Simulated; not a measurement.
# Bi4Cl4S4, r2SCAN: a self-consistent calculation at fixed positions

Program: an electronic-structure code (development build), plane waves with its own PAW datasets. The cell is strained, with displaced atoms. It was generated, and needn't be a real material.

## Input

Lengths are in Å, energies in eV and positions fractional. Keys for the starting density, mixing and convergence are left out.

```yaml
crystal:
  lattice:
    - [7.510773, 0.005387, -0.03775]
    - [0.006905, 9.68728, 0.067736]
    - [-0.01961, 0.027451, 3.893834]
  atoms:
    - { symbol: Bi, position: [0.130167, 0.135411, 0.250523] }
    - { symbol: Bi, position: [0.857262, 0.854886, 0.757363] }
    - { symbol: Bi, position: [0.629281, 0.362425, 0.240389] }
    - { symbol: Bi, position: [0.363106, 0.648824, 0.742249] }
    - { symbol: Cl, position: [0.490605, 0.787704, 0.248095] }
    - { symbol: Cl, position: [0.495707, 0.205773, 0.754582] }
    - { symbol: Cl, position: [0.998411, 0.705554, 0.25673] }
    - { symbol: Cl, position: [0.994456, 0.285947, 0.743394] }
    - { symbol: S, position: [0.772138, 0.04431, 0.250853] }
    - { symbol: S, position: [0.234848, 0.965024, 0.762969] }
    - { symbol: S, position: [0.277983, 0.461605, 0.250554] }
    - { symbol: S, position: [0.730569, 0.546997, 0.751127] }
kpoints:
  mp_grid: { grid: [3, 2, 5], shift: [0.5, 0.5, 0.5] }
magnetization:
  spin_polarized: false
scf:
  occupations: { method: gaussian, width: 0.0498 }
  lower_state_search: "off"
hamiltonian:
  pseudopotentials: { kind: paw }
  xc: r2scan
basis:
  ecutwfc: 500
```

## Result

- Free energy: -57607.8336 eV per cell, -4800.6528 eV per atom (its zero depends on the PAW datasets)
- Energy extrapolated to zero smearing: -57607.8336 eV per cell
- Valence electrons: 112
- k-points at the start of the run: 15
- Spin: not polarised

Electrons near each atom are the smooth valence density's integral over a sphere (radii in Å: Bi 1.40, Cl 1.28, S 1.32). The spheres may overlap, only waves up to 11 Å⁻¹ are summed, and the values aren't ionic charges.

| Atom | Electrons |
|---|---|
| Bi 1 | 12.66 |
| Bi 2 | 12.61 |
| Bi 3 | 12.62 |
| Bi 4 | 12.67 |
| Cl 5 | 6.33 |
| Cl 6 | 6.28 |
| Cl 7 | 6.28 |
| Cl 8 | 6.29 |
| S 9 | 5.25 |
| S 10 | 5.28 |
| S 11 | 5.26 |
| S 12 | 5.25 |

Long-wave Fourier components of the smooth valence density, as its integral over the cell times exp(-iG·r), in electrons:

| h k l | d, Å | Re | Im |
|---|---|---|---|
| 0 1 0 | 9.687 | 0.50 | 1.06 |
| 1 0 0 | 7.511 | -0.73 | -0.01 |
| 1 1 0 | 5.940 | 17.1 | -1.01 |
| 1 -1 0 | 5.931 | 16.9 | -0.08 |
| 0 2 0 | 4.843 | -12.6 | -1.66 |
| 1 2 0 | 4.073 | -21.5 | -1.69 |
| 1 -2 0 | 4.067 | 22.0 | 1.41 |
| 0 0 1 | 3.893 | 0.62 | 0.01 |
| 2 0 0 | 3.755 | -0.53 | 1.55 |
| 0 1 1 | 3.630 | -14.7 | 0.15 |
| 0 1 -1 | 3.595 | 15.7 | -0.97 |
| 2 1 0 | 3.503 | -27.6 | -1.94 |
| 2 -1 0 | 3.499 | 26.3 | 1.93 |
| 1 0 -1 | 3.471 | 0.11 | 0.99 |

This state isn't known to be the ground state.
